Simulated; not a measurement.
# NiHg, PBE: a self-consistent calculation at fixed positions

Program: an electronic-structure code (development build), plane waves with its own PAW datasets. The cell is a known structure type with other elements put in, then strained and with its atoms displaced. It was generated, and needn't be a real material.

## Input

Lengths are in Å, energies in eV and positions fractional. Keys for the starting density, mixing and convergence are left out.

```yaml
crystal:
  lattice:
    - [3.248021, 0.112393, 0.0001]
    - [0.112393, 3.210276, -0.055876]
    - [0.0001, -0.055876, 3.251746]
  atoms:
    - { symbol: Ni, position: [0.479556, 0.537036, 0.526224] }
    - { symbol: Hg, position: [0.985358, 0.997671, 0.020882] }
kpoints:
  mp_grid: { grid: [6, 6, 6], shift: [0.0, 0.5, 0.5] }
magnetization:
  spin_polarized: false
scf:
  occupations: { method: fermi_dirac }
  lower_state_search: "off"
hamiltonian:
  pseudopotentials: { kind: paw }
  xc: pbe
basis:
  ecutwfc: 420
```

## Result

- Free energy: -19652.6503 eV per cell, -9826.3252 eV per atom (its zero depends on the PAW datasets)
- Energy extrapolated to zero smearing: -19652.6241 eV per cell
- Valence electrons: 38
- k-points at the start of the run: 108
- Spin: not polarised

Electrons near each atom are the smooth valence density's integral over a sphere (radii in Å: Ni 1.38, Hg 1.40). The spheres may overlap, only waves up to 11 Å⁻¹ are summed, and the values aren't ionic charges.

| Atom | Electrons |
|---|---|
| Ni 1 | 17.37 |
| Hg 2 | 18.64 |

Long-wave Fourier components of the smooth valence density, as its integral over the cell times exp(-iG·r), in electrons:

| h k l | d, Å | Re | Im |
|---|---|---|---|
| 0 0 1 | 3.250 | -0.75 | 0.58 |
| 1 0 0 | 3.242 | -0.78 | -0.59 |
| 0 1 0 | 3.203 | -0.51 | 3.45 |
| 1 1 0 | 2.362 | 21.5 | -0.20 |
| 0 1 -1 | 2.322 | 21.2 | 0.59 |
| 1 0 1 | 2.298 | 21.1 | -0.79 |
| 1 0 -1 | 2.293 | 20.3 | 5.45 |
| 0 1 1 | 2.243 | 19.6 | -5.50 |
| 1 -1 0 | 2.203 | 19.5 | 4.69 |
| 1 1 -1 | 1.933 | -3.09 | 1.11 |
| 1 1 1 | 1.889 | -2.62 | 2.50 |
| 1 -1 1 | 1.845 | -2.88 | -2.28 |
| 1 -1 -1 | 1.803 | -1.97 | -3.48 |
| 0 0 2 | 1.625 | 13.3 | -4.16 |

This state isn't known to be the ground state.
